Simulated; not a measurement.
# Ca2Ni2Ge2H2, a composed functional: a self-consistent calculation at fixed positions

Program: an electronic-structure code (development build), plane waves with its own PAW datasets. The cell matches entry 4118243 of the Crystallography Open Database, at 1.015 times its volume per atom.

## Input

Lengths are in Å, energies in eV and positions fractional. Keys for the starting density, mixing and convergence are left out.

```yaml
crystal:
  lattice:
    - [4.01950018, 0.0, 0.0]
    - [0.0, 4.01950018, 0.0]
    - [0.0, 0.0, 7.79846349]
  atoms:
    - { symbol: Ca, position: [0.25, 0.25, 0.15473] }
    - { symbol: Ca, position: [0.75, 0.75, 0.84527] }
    - { symbol: Ni, position: [0.75, 0.25, 0.5] }
    - { symbol: Ni, position: [0.25, 0.75, 0.5] }
    - { symbol: Ge, position: [0.25, 0.25, 0.65441] }
    - { symbol: Ge, position: [0.75, 0.75, 0.34559] }
    - { symbol: H, position: [0.75, 0.25, 0.0] }
    - { symbol: H, position: [0.25, 0.75, 0.0] }
kpoints:
  mp_grid: { grid: [5, 5, 3], shift: [0.5, 0.5, 0.5] }
magnetization:
  spin_polarized: false
scf:
  occupations: { method: fermi_dirac }
  lower_state_search: "off"
hamiltonian:
  pseudopotentials: { kind: paw }
  xc: { exchange: r2scan, correlation: pbesol }
basis:
  ecutwfc: 500
```

## Result

- Free energy: -24003.1422 eV per cell, -3000.3928 eV per atom (its zero depends on the PAW datasets)
- Energy extrapolated to zero smearing: -24003.0928 eV per cell
- Valence electrons: 86
- k-points at the start of the run: 12
- Spin: not polarised

Electrons near each atom are the smooth valence density's integral over a sphere (radii in Å: Ca 1.40, Ni 1.38, Ge 1.40, H 0.66). The spheres may overlap, only waves up to 11 Å⁻¹ are summed, and the values aren't ionic charges.

| Atom | Electrons |
|---|---|
| Ca 1 | 8.35 |
| Ca 2 | 8.35 |
| Ni 3 | 17.79 |
| Ni 4 | 17.79 |
| Ge 5 | 13.20 |
| Ge 6 | 13.20 |
| H 7 | 0.68 |
| H 8 | 0.68 |

Long-wave Fourier components of the smooth valence density, as its integral over the cell times exp(-iG·r), in electrons:

| h k l | d, Å | Re | Im |
|---|---|---|---|
| 0 0 1 | 7.798 | -37.2 | 0.00 |
| 0 0 2 | 3.899 | 19.1 | 0.00 |
| 0 1 1 | 3.573 | 7.01 | 0.00 |
| 0 1 -1 | 3.573 | -7.01 | 0.00 |
| 1 0 1 | 3.573 | 7.01 | 0.00 |
| 1 0 -1 | 3.573 | -7.01 | 0.00 |
| 1 1 0 | 2.842 | -1.30 | 0.00 |
| 1 -1 0 | 2.842 | 1.30 | 0.00 |
| 0 1 2 | 2.799 | -27.1 | 0.00 |
| 0 1 -2 | 2.799 | 27.1 | 0.00 |
| 1 0 2 | 2.799 | -27.1 | 0.00 |
| 1 0 -2 | 2.799 | 27.1 | 0.00 |
| 1 1 1 | 2.670 | -19.7 | 0.00 |
| 1 1 -1 | 2.670 | -19.7 | 0.00 |

This state isn't known to be the ground state.
